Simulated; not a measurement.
# NiLaO2, r2SCANh: a self-consistent calculation at fixed positions

Program: an electronic-structure code (development build), plane waves with its own PAW datasets. The cell is a known structure type with other elements put in, then strained and with its atoms displaced. It was generated, and needn't be a real material.

## Input

Lengths are in Å, energies in eV and positions fractional. Keys for the starting density, mixing and convergence are left out.

```yaml
crystal:
  lattice:
    - [1.856919, 3.119613, 0.022347]
    - [-1.724456, 3.043136, 0.122396]
    - [-0.20098, -1.923258, 5.428394]
  atoms:
    - { symbol: Ni, position: [0.021223, 0.021759, 0.991004] }
    - { symbol: La, position: [0.489045, 0.510221, 0.502512] }
    - { symbol: O, position: [0.098415, 0.143459, 0.320062] }
    - { symbol: O, position: [0.878342, 0.89077, 0.672647] }
kpoints:
  mp_grid: { grid: [4, 4, 2], shift: [0, 0, 0] }
magnetization:
  spin_polarized: false
scf:
  occupations: { method: fermi_dirac }
hamiltonian:
  pseudopotentials: { kind: paw }
  xc: r2scanh
basis:
  ecutwfc: 500
```

## Result

The hybrid ran on the mesh above. Its free energy and density were then corrected to a 6×6×4 mesh, by adding the change that an r2SCAN run showed between the two meshes.

- Free energy: -13248.3203 eV per cell, -3312.0801 eV per atom (its zero depends on the PAW datasets)
- Valence electrons: 41
- k-points at the start of the run: 20
- Spin: not polarised

Electrons near each atom are the smooth valence density's integral over a sphere (radii in Å: Ni 1.38, La 1.40, O 0.95). The spheres may overlap, only waves up to 11 Å⁻¹ are summed, and the values aren't ionic charges.

| Atom | Electrons |
|---|---|
| Ni 1 | 18.10 |
| La 2 | 8.58 |
| O 3 | 5.86 |
| O 4 | 5.91 |

Long-wave Fourier components of the smooth valence density, as its integral over the cell times exp(-iG·r), in electrons:

| h k l | d, Å | Re | Im |
|---|---|---|---|
| 0 0 1 | 5.465 | 3.45 | 0.92 |
| 1 0 0 | 3.081 | 16.5 | -1.59 |
| 0 1 0 | 3.022 | 15.7 | -2.27 |
| 1 1 -1 | 2.997 | 16.5 | -4.88 |
| 1 0 -1 | 2.969 | 19.3 | -2.10 |
| 1 1 0 | 2.928 | 17.6 | -3.58 |
| 0 1 -1 | 2.778 | 19.2 | -3.04 |
| 0 0 2 | 2.733 | 11.3 | 1.13 |
| 0 1 1 | 2.528 | 7.68 | -0.58 |
| 1 0 1 | 2.468 | 7.80 | -1.49 |
| 1 1 -2 | 2.404 | 7.28 | -3.90 |
| 1 0 -2 | 2.303 | 1.87 | -3.31 |
| 1 1 1 | 2.301 | 2.28 | -2.38 |
| 0 1 -2 | 2.149 | 2.26 | -1.68 |

This state isn't known to be the ground state.
